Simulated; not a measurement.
# Ca2H2Cl2, a composed functional: a self-consistent calculation at fixed positions

Program: an electronic-structure code (development build), plane waves with its own PAW datasets. The cell is strained, with displaced atoms. It was generated, and needn't be a real material.

## Input

Lengths are in Å, energies in eV and positions fractional. Keys for the starting density, mixing and convergence are left out.

```yaml
crystal:
  lattice:
    - [3.786052, 0.008267, -0.015499]
    - [0.008267, 3.804449, 0.001543]
    - [-0.027613, 0.002749, 6.799535]
  atoms:
    - { symbol: Ca, position: [0.958045, 0.466574, 0.187062] }
    - { symbol: Ca, position: [0.517019, 0.001883, 0.846042] }
    - { symbol: H, position: [0.046273, 0.004373, 0.014931] }
    - { symbol: H, position: [0.486046, 0.474225, 0.9845] }
    - { symbol: Cl, position: [0.963793, 0.487686, 0.651531] }
    - { symbol: Cl, position: [0.525647, 0.094734, 0.315837] }
kpoints:
  mp_grid: { grid: [5, 5, 3], shift: [0.5, 0.5, 0.0] }
magnetization:
  spin_polarized: false
scf:
  occupations: { method: fermi_dirac, width: 0.0658 }
  lower_state_search: "off"
hamiltonian:
  pseudopotentials: { kind: paw }
  xc: { exchange: { b88: 0.59, pbe: 0.41 }, correlation: pbesol }
basis:
  ecutwfc: 420
```

## Result

- Free energy: -5855.6249 eV per cell, -975.9375 eV per atom (its zero depends on the PAW datasets)
- Energy extrapolated to zero smearing: -5855.6249 eV per cell
- Valence electrons: 36
- k-points at the start of the run: 38
- Spin: not polarised

Electrons near each atom are the smooth valence density's integral over a sphere (radii in Å: Ca 1.40, H 0.66, Cl 1.28). The spheres may overlap, only waves up to 11 Å⁻¹ are summed, and the values aren't ionic charges.

| Atom | Electrons |
|---|---|
| Ca 1 | 8.63 |
| Ca 2 | 8.51 |
| H 3 | 0.71 |
| H 4 | 0.71 |
| Cl 5 | 6.25 |
| Cl 6 | 6.34 |

Long-wave Fourier components of the smooth valence density, as its integral over the cell times exp(-iG·r), in electrons:

| h k l | d, Å | Re | Im |
|---|---|---|---|
| 0 0 1 | 6.799 | 4.14 | -1.45 |
| 0 1 0 | 3.804 | -0.68 | -4.66 |
| 1 0 0 | 3.786 | -0.27 | 3.93 |
| 0 0 2 | 3.400 | -8.94 | 0.50 |
| 0 1 1 | 3.321 | -0.81 | 4.35 |
| 1 0 -1 | 3.319 | -2.67 | 3.53 |
| 0 1 -1 | 3.319 | 5.15 | -3.55 |
| 1 0 1 | 3.296 | -1.11 | -3.81 |
| 1 1 0 | 2.689 | -13.1 | -0.60 |
| 1 -1 0 | 2.678 | -14.2 | -1.73 |
| 1 0 -2 | 2.540 | -1.29 | 10.6 |
| 0 1 2 | 2.536 | 1.27 | 13.5 |
| 0 1 -2 | 2.534 | 0.72 | -10.0 |
| 1 0 2 | 2.519 | -0.03 | -14.2 |

This state isn't known to be the ground state.
